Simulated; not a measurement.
# Ga4Pr, PBE +U: a self-consistent calculation at fixed positions

Program: an electronic-structure code (development build), plane waves with its own PAW datasets. The cell is a crystal's, with a point defect. It was generated, and needn't be a real material.

## Input

Lengths are in Å, energies in eV and positions fractional. Keys for the starting density, mixing and convergence are left out.

```yaml
crystal:
  lattice:
    - [0.010424, 4.011706, 3.998283]
    - [3.956825, 0.037235, 3.971472]
    - [3.968832, 3.996902, 0.025227]
  atoms:
    - { symbol: Ga, position: [0.649196, 0.616298, 0.635275] }
    - { symbol: Ga, position: [0.032182, 0.677937, 0.714251] }
    - { symbol: Ga, position: [0.630708, 0.615077, 0.058229] }
    - { symbol: Ga, position: [0.605893, 0.092658, 0.651719] }
    - { symbol: Pr, position: [0.024588, 0.977612, 0.018799], spin: 2.0 }
kpoints:
  mp_grid: { grid: [4, 4, 4], shift: [0.0, 0.5, 0.5] }
magnetization:
  spin_polarized: true
scf:
  occupations: { method: cold, width: 0.1024 }
hamiltonian:
  pseudopotentials: { kind: paw }
  xc: pbe
  hubbard:
    projectors: all-electron-ortho-atomic
    sites: [{ species: Pr, l: f, u_eff: 6.64 }]
basis:
  ecutwfc: 420
```

## Result

- Free energy: -22064.8957 eV per cell, -4412.9791 eV per atom (its zero depends on the PAW datasets)
- Energy extrapolated to zero smearing: -22064.8948 eV per cell
- Valence electrons: 65
- k-points at the start of the run: 32
- Spin: collinear
- Total spin moment of the cell: about 2.3 μB

Electrons near each atom are the smooth valence density's integral over a sphere (radii in Å: Ga 1.40, Pr 1.40). The spheres may overlap, only waves up to 11 Å⁻¹ are summed, and the values aren't ionic charges. The spin moments are the program's own, from other spheres that don't overlap.

| Atom | Electrons | Spin moment, μB |
|---|---|---|
| Ga 1 | 12.05 | 0.01 |
| Ga 2 | 12.26 | 0.01 |
| Ga 3 | 12.33 | 0.00 |
| Ga 4 | 12.05 | 0.01 |
| Pr 5 | 10.39 | 2.04 |

Eigenvalues of the Hubbard occupation matrices (spin up; spin down):

- Pr 5 4f: 0.00 0.00 0.01 0.01 0.01 1.00 1.00; 0.00 0.00 0.00 0.00 0.00 0.00 0.01

Long-wave Fourier components of the smooth valence density, as its integral over the cell times exp(-iG·r), in electrons:

| h k l | d, Å | Re | Im |
|---|---|---|---|
| 1 1 1 | 4.614 | -2.33 | -18.9 |
| 1 0 0 | 4.598 | -3.24 | 19.9 |
| 0 0 1 | 4.575 | 2.81 | 22.7 |
| 0 1 0 | 4.557 | -3.43 | 19.4 |
| 1 0 1 | 3.985 | 0.57 | -2.55 |
| 1 1 0 | 3.972 | 1.07 | -0.93 |
| 0 1 1 | 3.958 | -5.78 | 2.88 |
| 2 1 1 | 2.832 | 4.57 | 4.80 |
| 1 1 2 | 2.816 | 5.12 | -12.8 |
| 1 0 -1 | 2.804 | 10.7 | -2.57 |
| 1 2 1 | 2.803 | 2.76 | -3.07 |
| 1 -1 0 | 2.800 | 8.00 | -10.3 |
| 0 1 -1 | 2.795 | 5.72 | 4.21 |
| 2 1 2 | 2.413 | 12.2 | -10.4 |

This state isn't known to be the ground state. An open f shell has many self-consistent states, and a run often ends in a higher one.
